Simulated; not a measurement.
# Pt4Si4, r2SCAN: a self-consistent calculation at fixed positions

Program: an electronic-structure code (development build), plane waves with its own PAW datasets. The cell is a known structure type with other elements put in, at an estimated volume. It was generated, and needn't be a real material.

## Input

Lengths are in Å, energies in eV and positions fractional. Keys for the starting density, mixing and convergence are left out.

```yaml
crystal:
  lattice:
    - [7.357861, 0.0, 0.0]
    - [0.0, 3.503325, 0.0]
    - [0.0, 0.0, 5.285719]
  atoms:
    - { symbol: Pt, position: [0.1801, 0.25, 0.1136] }
    - { symbol: Pt, position: [0.3199, 0.75, 0.6136] }
    - { symbol: Pt, position: [0.6801, 0.25, 0.3864] }
    - { symbol: Pt, position: [0.8199, 0.75, 0.8864] }
    - { symbol: Si, position: [0.0303, 0.25, 0.6087] }
    - { symbol: Si, position: [0.4697, 0.75, 0.1087] }
    - { symbol: Si, position: [0.5303, 0.25, 0.8913] }
    - { symbol: Si, position: [0.9697, 0.75, 0.3913] }
kpoints:
  mp_grid: { grid: [3, 5, 4], shift: [0.0, 0.0, 0.5] }
magnetization:
  spin_polarized: false
scf:
  occupations: { method: gaussian, width: 0.0289 }
  lower_state_search: "off"
hamiltonian:
  pseudopotentials: { kind: paw }
  xc: r2scan
basis:
  ecutwfc: 500
```

## Result

- Free energy: -52700.0951 eV per cell, -6587.5119 eV per atom (its zero depends on the PAW datasets)
- Energy extrapolated to zero smearing: -52700.0923 eV per cell
- Valence electrons: 88
- k-points at the start of the run: 12
- Spin: not polarised

Electrons near each atom are the smooth valence density's integral over a sphere (radii in Å: Pt 1.40, Si 1.40). The spheres may overlap, only waves up to 11 Å⁻¹ are summed, and the values aren't ionic charges.

| Atom | Electrons |
|---|---|
| Pt 1 | 16.82 |
| Pt 2 | 16.82 |
| Pt 3 | 16.82 |
| Pt 4 | 16.82 |
| Si 5 | 3.73 |
| Si 6 | 3.73 |
| Si 7 | 3.73 |
| Si 8 | 3.73 |

Long-wave Fourier components of the smooth valence density, as its integral over the cell times exp(-iG·r), in electrons:

| h k l | d, Å | Re | Im |
|---|---|---|---|
| 1 0 1 | 4.293 | 11.4 | 0.00 |
| 1 0 -1 | 4.293 | 11.4 | 0.00 |
| 2 0 0 | 3.679 | -26.3 | 0.00 |
| 2 0 1 | 3.019 | -21.1 | 0.00 |
| 2 0 -1 | 3.019 | 21.1 | 0.00 |
| 0 1 1 | 2.920 | -25.6 | 0.00 |
| 0 1 -1 | 2.920 | 25.6 | 0.00 |
| 1 1 1 | 2.714 | -26.5 | 0.00 |
| 1 1 -1 | 2.714 | -26.5 | 0.00 |
| 1 -1 1 | 2.714 | 26.5 | 0.00 |
| 1 -1 -1 | 2.714 | 26.5 | 0.00 |
| 0 0 2 | 2.643 | 6.36 | 0.00 |
| 2 1 0 | 2.537 | -28.6 | 0.00 |
| 2 -1 0 | 2.537 | 28.6 | 0.00 |

This state isn't known to be the ground state.
